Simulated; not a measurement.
# YbPd2In, r2SCAN: a self-consistent calculation at fixed positions

Program: an electronic-structure code (development build), plane waves with its own PAW datasets. The cell is a known structure type with other elements put in, at an estimated volume. It was generated, and needn't be a real material.

## Input

Lengths are in Å, energies in eV and positions fractional. Keys for the starting density, mixing and convergence are left out.

```yaml
crystal:
  lattice:
    - [0.0, 3.33054954, 3.33054954]
    - [3.33054954, 0.0, 3.33054954]
    - [3.33054954, 3.33054954, 0.0]
  atoms:
    - { symbol: Yb, position: [0.0, 0.0, 0.0] }
    - { symbol: Pd, position: [0.25, 0.25, 0.25] }
    - { symbol: Pd, position: [0.75, 0.75, 0.75] }
    - { symbol: In, position: [0.5, 0.5, 0.5] }
kpoints:
  mp_grid: { grid: [5, 5, 5], shift: [0.0, 0.0, 0.0] }
magnetization:
  spin_polarized: true
scf:
  occupations: { method: gaussian, width: 0.0348 }
hamiltonian:
  pseudopotentials: { kind: paw }
  xc: r2scan
basis:
  ecutwfc: 500
```

## Result

- Free energy: -33392.2635 eV per cell, -8348.0659 eV per atom (its zero depends on the PAW datasets)
- Energy extrapolated to zero smearing: -33392.2602 eV per cell
- Valence electrons: 73
- k-points at the start of the run: 63 (the crystal's symmetry wasn't imposed)
- Spin: collinear
- Total spin moment of the cell: about 0.6 μB

Electrons near each atom are the smooth valence density's integral over a sphere (radii in Å: Yb 1.40, Pd 1.40, In 1.40). The spheres may overlap, only waves up to 11 Å⁻¹ are summed, and the values aren't ionic charges. The spin moments are the program's own, from other spheres that don't overlap.

| Atom | Electrons | Spin moment, μB |
|---|---|---|
| Yb 1 | 22.15 | 0.43 |
| Pd 2 | 17.37 | 0.05 |
| Pd 3 | 17.37 | 0.05 |
| In 4 | 11.57 | 0.02 |

Long-wave Fourier components of the smooth valence density, as its integral over the cell times exp(-iG·r), in electrons:

| h k l | d, Å | Re | Im |
|---|---|---|---|
| 0 0 1 | 3.846 | 9.50 | 0.00 |
| 0 1 0 | 3.846 | 9.50 | 0.00 |
| 1 0 0 | 3.846 | 9.50 | 0.00 |
| 1 1 1 | 3.846 | 9.50 | 0.00 |
| 0 1 1 | 3.330 | 0.38 | 0.00 |
| 1 0 1 | 3.330 | 0.38 | 0.00 |
| 1 1 0 | 3.330 | 0.38 | 0.00 |
| 0 1 -1 | 2.355 | 38.1 | 0.00 |
| 1 0 -1 | 2.355 | 38.1 | 0.00 |
| 1 1 2 | 2.355 | 38.1 | 0.00 |
| 1 2 1 | 2.355 | 38.1 | 0.00 |
| 1 -1 0 | 2.355 | 38.1 | 0.00 |
| 2 1 1 | 2.355 | 38.1 | 0.00 |
| 0 1 2 | 2.008 | 7.17 | 0.00 |

A later search on this cell and these settings reached a state 1.1 meV per atom lower, so the state above isn't the ground state.
